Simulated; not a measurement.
# Pt2Se2Sb2, r2SCAN: a self-consistent calculation at fixed positions

Program: an electronic-structure code (development build), plane waves with its own PAW datasets. The cell is a known structure type with other elements put in, then strained and with its atoms displaced. It was generated, and needn't be a real material.

## Input

Lengths are in Å, energies in eV and positions fractional. Keys for the starting density, mixing and convergence are left out.

```yaml
crystal:
  lattice:
    - [4.021516, -0.001453, 0.014159]
    - [-0.001453, 4.015863, -0.008509]
    - [0.029454, -0.017701, 8.336454]
  atoms:
    - { symbol: Pt, position: [0.925425, 0.988209, 0.993288] }
    - { symbol: Pt, position: [0.477559, 0.514634, 0.968551] }
    - { symbol: Se, position: [0.529884, 0.968294, 0.674382] }
    - { symbol: Se, position: [0.027099, 0.517538, 0.355525] }
    - { symbol: Sb, position: [0.427197, 0.081438, 0.277515] }
    - { symbol: Sb, position: [0.981535, 0.472858, 0.728697] }
kpoints:
  mp_grid: { grid: [5, 5, 2], shift: [0.0, 0.0, 0.5] }
magnetization:
  spin_polarized: false
scf:
  occupations: { method: fermi_dirac }
  lower_state_search: "off"
hamiltonian:
  pseudopotentials: { kind: paw }
  xc: r2scan
basis:
  ecutwfc: 500
```

## Result

- Free energy: -49027.3320 eV per cell, -8171.2220 eV per atom (its zero depends on the PAW datasets)
- Energy extrapolated to zero smearing: -49027.3017 eV per cell
- Valence electrons: 98
- k-points at the start of the run: 25
- Spin: not polarised

Electrons near each atom are the smooth valence density's integral over a sphere (radii in Å: Pt 1.40, Se 1.40, Sb 1.40). The spheres may overlap, only waves up to 11 Å⁻¹ are summed, and the values aren't ionic charges.

| Atom | Electrons |
|---|---|
| Pt 1 | 16.87 |
| Pt 2 | 16.91 |
| Se 3 | 14.98 |
| Se 4 | 15.05 |
| Sb 5 | 12.94 |
| Sb 6 | 12.97 |

Long-wave Fourier components of the smooth valence density, as the integral over the cell of the density times exp(-iG·r), in electrons:

| h k l | d, Å | Re | Im |
|---|---|---|---|
| 0 0 1 | 8.336 | 12.9 | 5.61 |
| 0 0 2 | 4.168 | -5.06 | 9.24 |
| 1 0 0 | 4.021 | -0.23 | 0.92 |
| 0 1 0 | 4.016 | -1.39 | -0.94 |
| 1 0 1 | 3.632 | -11.7 | 1.70 |
| 0 1 -1 | 3.624 | 6.55 | 1.64 |
| 1 0 -1 | 3.612 | 6.33 | 7.90 |
| 0 1 1 | 3.612 | -2.43 | 0.81 |
| 1 0 2 | 2.904 | 7.41 | 15.8 |
| 0 1 -2 | 2.898 | -2.79 | 22.6 |
| 0 1 2 | 2.886 | -0.40 | -11.6 |
| 1 0 -2 | 2.884 | -2.81 | -5.31 |
| 1 -1 0 | 2.843 | -13.9 | 4.54 |
| 1 1 0 | 2.841 | -17.9 | 6.72 |

This state isn't known to be the ground state.
